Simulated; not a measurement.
# Ti3Se6Ni, a composed functional: a self-consistent calculation at fixed positions

Program: an electronic-structure code (development build), plane waves with its own PAW datasets. The cell is a known structure type with other elements put in, then strained and with its atoms displaced. It was generated, and needn't be a real material.

## Input

Lengths are in Å, energies in eV and positions fractional. Keys for the starting density, mixing and convergence are left out.

```yaml
crystal:
  lattice:
    - [6.26951, -0.004639, -0.024183]
    - [-3.138773, 5.365606, 0.034415]
    - [-3.159372, 1.814895, 6.010413]
  atoms:
    - { symbol: Ti, position: [0.358248, 0.689108, 0.00614] }
    - { symbol: Ti, position: [0.642541, 0.327635, 0.981887] }
    - { symbol: Se, position: [0.576061, 0.75573, 0.742928] }
    - { symbol: Se, position: [0.256947, 0.084597, 0.733151] }
    - { symbol: Se, position: [0.925086, 0.414608, 0.746245] }
    - { symbol: Se, position: [0.395218, 0.255383, 0.24986] }
    - { symbol: Se, position: [0.767927, 0.935051, 0.254118] }
    - { symbol: Se, position: [0.048853, 0.567847, 0.243218] }
    - { symbol: Ti, position: [0.024872, 0.009642, 0.999344] }
    - { symbol: Ni, position: [0.476255, 0.491116, 0.489208] }
kpoints:
  mp_grid: { grid: [4, 4, 3], shift: [0.0, 0.0, 0.0] }
magnetization:
  spin_polarized: false
scf:
  occupations: { method: fermi_dirac, width: 0.144 }
  lower_state_search: "off"
hamiltonian:
  pseudopotentials: { kind: paw }
  xc: { exchange: r2scan, correlation: pbe }
basis:
  ecutwfc: 500
```

## Result

- Free energy: -46234.6213 eV per cell, -4623.4621 eV per atom (its zero depends on the PAW datasets)
- Energy extrapolated to zero smearing: -46234.4369 eV per cell
- Valence electrons: 150
- k-points at the start of the run: 26
- Spin: not polarised

Electrons near each atom are the smooth valence density's integral over a sphere (radii in Å: Ti 1.40, Se 1.40, Ni 1.38). The spheres may overlap, only waves up to 11 Å⁻¹ are summed, and the values aren't ionic charges.

| Atom | Electrons |
|---|---|
| Ti 1 | 10.90 |
| Ti 2 | 10.91 |
| Se 3 | 15.18 |
| Se 4 | 15.25 |
| Se 5 | 15.13 |
| Se 6 | 15.23 |
| Se 7 | 15.15 |
| Se 8 | 15.16 |
| Ti 9 | 10.90 |
| Ni 10 | 17.49 |

Long-wave Fourier components of the smooth valence density, as its integral over the cell times exp(-iG·r), in electrons:

| h k l | d, Å | Re | Im |
|---|---|---|---|
| 0 0 1 | 5.991 | 11.8 | -0.38 |
| 1 -1 -1 | 5.201 | -16.2 | 2.26 |
| 1 0 0 | 5.176 | -15.3 | -3.94 |
| 0 1 0 | 5.128 | -14.4 | -3.92 |
| 1 0 -1 | 4.639 | 13.0 | 4.89 |
| 0 1 1 | 4.622 | 14.3 | 2.65 |
| 1 -1 0 | 4.617 | 17.2 | 1.07 |
| 1 -1 -2 | 3.477 | 14.7 | -2.38 |
| 1 0 1 | 3.452 | 13.6 | -1.79 |
| 0 1 -1 | 3.430 | 15.0 | -0.37 |
| 2 -1 -1 | 3.135 | 9.96 | -0.21 |
| 1 -2 -1 | 3.108 | -1.96 | -0.81 |
| 1 1 0 | 3.104 | -0.45 | -0.87 |
| 0 1 2 | 2.997 | -10.4 | -1.09 |

This state isn't known to be the ground state.
